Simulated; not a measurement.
# Ag5Sr, PBE: a self-consistent calculation at fixed positions

Program: an electronic-structure code (development build), plane waves with its own PAW datasets. The cell is a known structure type with other elements put in, at an estimated volume. It was generated, and needn't be a real material.

## Input

Lengths are in Å, energies in eV and positions fractional. Keys for the starting density, mixing and convergence are left out.

```yaml
crystal:
  lattice:
    - [5.747304, 0.0, 0.0]
    - [-2.873652, 4.977312, 0.0]
    - [0.0, 0.0, 4.433104]
  atoms:
    - { symbol: Ag, position: [0.3333, 0.6667, 0.0] }
    - { symbol: Ag, position: [0.6666, 0.3333, 0.0] }
    - { symbol: Sr, position: [0.0, 0.0, 0.0] }
    - { symbol: Ag, position: [0.5, 0.0, 0.5] }
    - { symbol: Ag, position: [0.5, 0.5, 0.5] }
    - { symbol: Ag, position: [0.0, 0.5, 0.5] }
kpoints:
  mp_grid: { grid: [4, 4, 4], shift: [0.0, 0.0, 0.0] }
magnetization:
  spin_polarized: false
scf:
  occupations: { method: fermi_dirac, width: 0.0348 }
  lower_state_search: "off"
hamiltonian:
  pseudopotentials: { kind: paw }
  xc: pbe
basis:
  ecutwfc: 420
```

## Result

- Free energy: -41497.8778 eV per cell, -6916.3130 eV per atom (its zero depends on the PAW datasets)
- Energy extrapolated to zero smearing: -41497.8632 eV per cell
- Valence electrons: 105
- k-points at the start of the run: 21
- Spin: not polarised

Electrons near each atom are the smooth valence density's integral over a sphere (radii in Å: Ag 1.40, Sr 1.40). The spheres may overlap, only waves up to 11 Å⁻¹ are summed, and the values aren't ionic charges.

| Atom | Electrons |
|---|---|
| Ag 1 | 18.16 |
| Ag 2 | 18.16 |
| Sr 3 | 7.99 |
| Ag 4 | 18.14 |
| Ag 5 | 18.14 |
| Ag 6 | 18.14 |

Long-wave Fourier components of the smooth valence density, as its integral over the cell times exp(-iG·r), in electrons:

| h k l | d, Å | Re | Im |
|---|---|---|---|
| 0 1 0 | 4.977 | -25.4 | 0.00 |
| 1 0 0 | 4.977 | -25.4 | -0.01 |
| 1 -1 0 | 4.977 | -25.4 | -0.01 |
| 0 0 1 | 4.433 | -8.94 | 0.00 |
| 0 1 1 | 3.310 | 5.16 | 0.00 |
| 0 1 -1 | 3.310 | 5.16 | 0.00 |
| 1 0 1 | 3.310 | 5.15 | 0.00 |
| 1 0 -1 | 3.310 | 5.15 | 0.00 |
| 1 -1 1 | 3.310 | 5.15 | 0.00 |
| 1 -1 -1 | 3.310 | 5.15 | 0.00 |
| 1 1 0 | 2.874 | 16.5 | 0.01 |
| 1 -2 0 | 2.874 | 16.5 | 0.01 |
| 2 -1 0 | 2.874 | 16.5 | 0.02 |
| 0 2 0 | 2.489 | 25.0 | 0.00 |

This state isn't known to be the ground state.
